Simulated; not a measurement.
# Cs4Sn2As4, a composed functional: a self-consistent calculation at fixed positions

Program: an electronic-structure code (development build), plane waves with its own PAW datasets. The cell is strained, with displaced atoms. It was generated, and needn't be a real material.

## Input

Lengths are in Å, energies in eV and positions fractional. Keys for the starting density, mixing and convergence are left out.

```yaml
crystal:
  lattice:
    - [0.018529, 0.006837, 6.995763]
    - [7.363554, -3.882268, 3.513609]
    - [7.337208, 3.867452, -3.47455]
  atoms:
    - { symbol: Cs, position: [0.34216, 0.018564, 0.702778] }
    - { symbol: Cs, position: [0.65891, 0.977852, 0.320541] }
    - { symbol: Cs, position: [0.16216, 0.691811, 0.025113] }
    - { symbol: Cs, position: [0.81576, 0.329028, 0.972004] }
    - { symbol: Sn, position: [0.26472, 0.475086, 0.495551] }
    - { symbol: Sn, position: [0.768344, 0.478991, 0.525387] }
    - { symbol: As, position: [0.340883, 0.757469, 0.411895] }
    - { symbol: As, position: [0.666132, 0.241738, 0.582289] }
    - { symbol: As, position: [0.158596, 0.425625, 0.775578] }
    - { symbol: As, position: [0.800658, 0.608279, 0.204572] }
kpoints:
  mp_grid: { grid: [4, 3, 3], shift: [0.5, 0.5, 0.0] }
magnetization:
  spin_polarized: false
scf:
  occupations: { method: fermi_dirac }
  lower_state_search: "off"
hamiltonian:
  pseudopotentials: { kind: paw }
  xc:
    exchange: { pbe: { weight: 1.0, kappa: 1.079, mu: 0.1934 } }
    correlation: { pbe: { weight: 1.0, beta: 0.0672 } }
basis:
  ecutwfc: 420
```

## Result

- Free energy: -53991.7452 eV per cell, -5399.1745 eV per atom (its zero depends on the PAW datasets)
- Energy extrapolated to zero smearing: -53991.7428 eV per cell
- Valence electrons: 124
- k-points at the start of the run: 18
- Spin: not polarised

Electrons near each atom are the smooth valence density's integral over a sphere (radii in Å: Cs 1.40, Sn 1.40, As 1.40). The spheres may overlap, only waves up to 11 Å⁻¹ are summed, and the values aren't ionic charges.

| Atom | Electrons |
|---|---|
| Cs 1 | 6.70 |
| Cs 2 | 6.69 |
| Cs 3 | 6.70 |
| Cs 4 | 6.70 |
| Sn 5 | 12.37 |
| Sn 6 | 12.42 |
| As 7 | 14.07 |
| As 8 | 14.29 |
| As 9 | 14.03 |
| As 10 | 13.96 |

Long-wave Fourier components of the smooth valence density, as its integral over the cell times exp(-iG·r), in electrons:

| h k l | d, Å | Re | Im |
|---|---|---|---|
| 0 1 1 | 7.350 | 40.4 | 2.17 |
| 0 1 0 | 6.866 | -38.2 | -0.44 |
| 0 0 1 | 6.854 | -33.4 | 2.00 |
| 1 1 0 | 6.330 | -1.79 | -1.02 |
| 1 0 -1 | 6.304 | 5.02 | -2.50 |
| 1 0 0 | 5.200 | -3.15 | 2.13 |
| 1 1 -1 | 5.190 | -4.27 | -0.60 |
| 1 1 1 | 4.250 | -22.3 | -1.98 |
| 1 2 0 | 4.250 | 22.7 | -1.66 |
| 1 -1 -1 | 4.240 | 18.1 | 2.25 |
| 1 0 -2 | 4.229 | -30.1 | 2.99 |
| 0 2 1 | 4.146 | -25.1 | -0.14 |
| 0 1 2 | 4.139 | -25.0 | 0.51 |
| 1 2 1 | 4.024 | -0.80 | -0.35 |

This state isn't known to be the ground state.
